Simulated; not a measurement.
# Ni3Cr3Sb3, PBE: a self-consistent calculation at fixed positions

Program: an electronic-structure code (development build), plane waves with its own PAW datasets. The cell is a known structure type with other elements put in, at an estimated volume. It was generated, and needn't be a real material.

## Input

Lengths are in Å, energies in eV and positions fractional. Keys for the starting density, mixing and convergence are left out.

```yaml
crystal:
  lattice:
    - [6.451553, 0.0, 0.0]
    - [-3.225777, 5.587212, 0.0]
    - [0.0, 0.0, 3.863319]
  atoms:
    - { symbol: Ni, position: [0.2515, 0.0, 0.0] }
    - { symbol: Ni, position: [0.7485, 0.7485, 0.0] }
    - { symbol: Ni, position: [0.0, 0.2515, 0.0] }
    - { symbol: Cr, position: [0.5729, 0.0, 0.5] }
    - { symbol: Cr, position: [0.4271, 0.4271, 0.5] }
    - { symbol: Cr, position: [0.0, 0.5729, 0.5] }
    - { symbol: Sb, position: [0.0, 0.0, 0.5] }
    - { symbol: Sb, position: [0.3333, 0.6667, 0.0] }
    - { symbol: Sb, position: [0.6667, 0.3333, 0.0] }
kpoints:
  mp_grid: { grid: [3, 3, 5], shift: [0.0, 0.0, 0.0] }
magnetization:
  spin_polarized: false
scf:
  occupations: { method: fermi_dirac }
  lower_state_search: "off"
hamiltonian:
  pseudopotentials: { kind: paw }
  xc: pbe
basis:
  ecutwfc: 420
```

## Result

- Free energy: -47103.5263 eV per cell, -5233.7251 eV per atom (its zero depends on the PAW datasets)
- Energy extrapolated to zero smearing: -47103.3013 eV per cell
- Valence electrons: 141
- k-points at the start of the run: 12
- Spin: not polarised

Electrons near each atom are the smooth valence density's integral over a sphere (radii in Å: Ni 1.38, Cr 1.40, Sb 1.40). The spheres may overlap, only waves up to 11 Å⁻¹ are summed, and the values aren't ionic charges.

| Atom | Electrons |
|---|---|
| Ni 1 | 17.91 |
| Ni 2 | 17.90 |
| Ni 3 | 17.91 |
| Cr 4 | 13.24 |
| Cr 5 | 13.24 |
| Cr 6 | 13.24 |
| Sb 7 | 13.51 |
| Sb 8 | 13.50 |
| Sb 9 | 13.50 |

Long-wave Fourier components of the smooth valence density, as its integral over the cell times exp(-iG·r), in electrons:

| h k l | d, Å | Re | Im |
|---|---|---|---|
| 1 0 0 | 5.587 | 6.41 | 0.00 |
| 0 1 0 | 5.587 | 6.41 | 0.00 |
| 1 -1 0 | 5.587 | 6.40 | 0.00 |
| 0 0 1 | 3.863 | 23.4 | 0.00 |
| 1 1 0 | 3.226 | 2.13 | -12.0 |
| 2 -1 0 | 3.226 | 2.13 | 12.0 |
| 1 -2 0 | 3.226 | 2.13 | -12.0 |
| 0 1 1 | 3.178 | 2.88 | 0.00 |
| 0 1 -1 | 3.178 | 2.88 | 0.00 |
| 1 0 1 | 3.178 | 2.88 | 0.00 |
| 1 0 -1 | 3.178 | 2.88 | 0.00 |
| 1 -1 1 | 3.178 | 2.87 | 0.00 |
| 1 -1 -1 | 3.178 | 2.87 | 0.00 |
| 2 0 0 | 2.794 | 6.58 | 0.00 |

This state isn't known to be the ground state.
